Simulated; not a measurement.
# Ba2Al2Ge2H2In, PBE with spin-orbit coupling: a self-consistent calculation at fixed positions

Program: an electronic-structure code (development build), plane waves with its own PAW datasets. The cell is a crystal's, with a point defect. It was generated, and needn't be a real material.

## Input

Lengths are in Å, energies in eV and positions fractional. Keys for the starting density, mixing and convergence are left out.

```yaml
crystal:
  lattice:
    - [6.63489, 3.879871, 0.003646]
    - [-2.203314, 3.865468, 0.017591]
    - [-0.00837, 0.019552, 5.252226]
  atoms:
    - { symbol: Ba, position: [0.984281, 0.009005, 0.985491] }
    - { symbol: Ba, position: [0.491989, 0.507328, 0.004046] }
    - { symbol: Al, position: [0.327466, 0.999638, 0.524773] }
    - { symbol: Al, position: [0.838311, 0.486354, 0.542851] }
    - { symbol: Ge, position: [0.169314, 0.494766, 0.471713] }
    - { symbol: Ge, position: [0.674244, 0.001172, 0.455726] }
    - { symbol: H, position: [0.334119, 0.98947, 0.864679] }
    - { symbol: H, position: [0.833774, 0.488208, 0.87716] }
    - { symbol: In, position: [0.941918, 0.12615, 0.502838] }
kpoints:
  mp_grid: { grid: [3, 4, 4], shift: [0.5, 0.5, 0.5] }
magnetization:
  noncollinear: true
  spin_orbit: true
scf:
  occupations: { method: fermi_dirac }
hamiltonian:
  pseudopotentials: { kind: paw_fr }
  xc: pbe
total_charge: 1
basis:
  ecutwfc: 420
```

## Result

- Free energy: -27206.4054 eV per cell, -3022.9339 eV per atom (its zero depends on the PAW datasets)
- Energy extrapolated to zero smearing: -27206.3649 eV per cell
- Valence electrons: 68
- k-points at the start of the run: 24
- Spin: spinor wavefunctions, with every site's spin moment under 0.01 μB

Electrons near each atom are the smooth valence density's integral over a sphere (radii in Å: Ba 1.40, Al 1.40, Ge 1.40, H 0.66, In 1.40). The spheres may overlap, only waves up to 11 Å⁻¹ are summed, and the values aren't ionic charges.

| Atom | Electrons |
|---|---|
| Ba 1 | 7.55 |
| Ba 2 | 7.31 |
| Al 3 | 2.07 |
| Al 4 | 3.61 |
| Ge 5 | 13.11 |
| Ge 6 | 13.31 |
| H 7 | 0.66 |
| H 8 | 0.68 |
| In 9 | 12.61 |

Long-wave Fourier components of the smooth valence density, as its integral over the cell times exp(-iG·r), in electrons:

| h k l | d, Å | Re | Im |
|---|---|---|---|
| 1 0 0 | 7.686 | 11.5 | 4.70 |
| 0 0 1 | 5.252 | -23.1 | -2.83 |
| 0 1 0 | 4.449 | 6.97 | -7.72 |
| 1 0 1 | 4.338 | -8.77 | -1.66 |
| 1 0 -1 | 4.335 | -10.4 | -4.41 |
| 1 1 0 | 3.869 | 5.89 | 12.3 |
| 2 0 0 | 3.843 | 2.45 | -7.47 |
| 1 -1 0 | 3.832 | 1.19 | 25.9 |
| 0 1 1 | 3.408 | -5.60 | 5.94 |
| 0 1 -1 | 3.381 | -5.74 | 6.88 |
| 1 1 1 | 3.126 | 14.8 | -11.5 |
| 1 -1 -1 | 3.105 | 8.08 | -24.8 |
| 1 1 -1 | 3.104 | 4.32 | -15.3 |
| 2 0 1 | 3.103 | 7.04 | 14.1 |

This state isn't known to be the ground state.
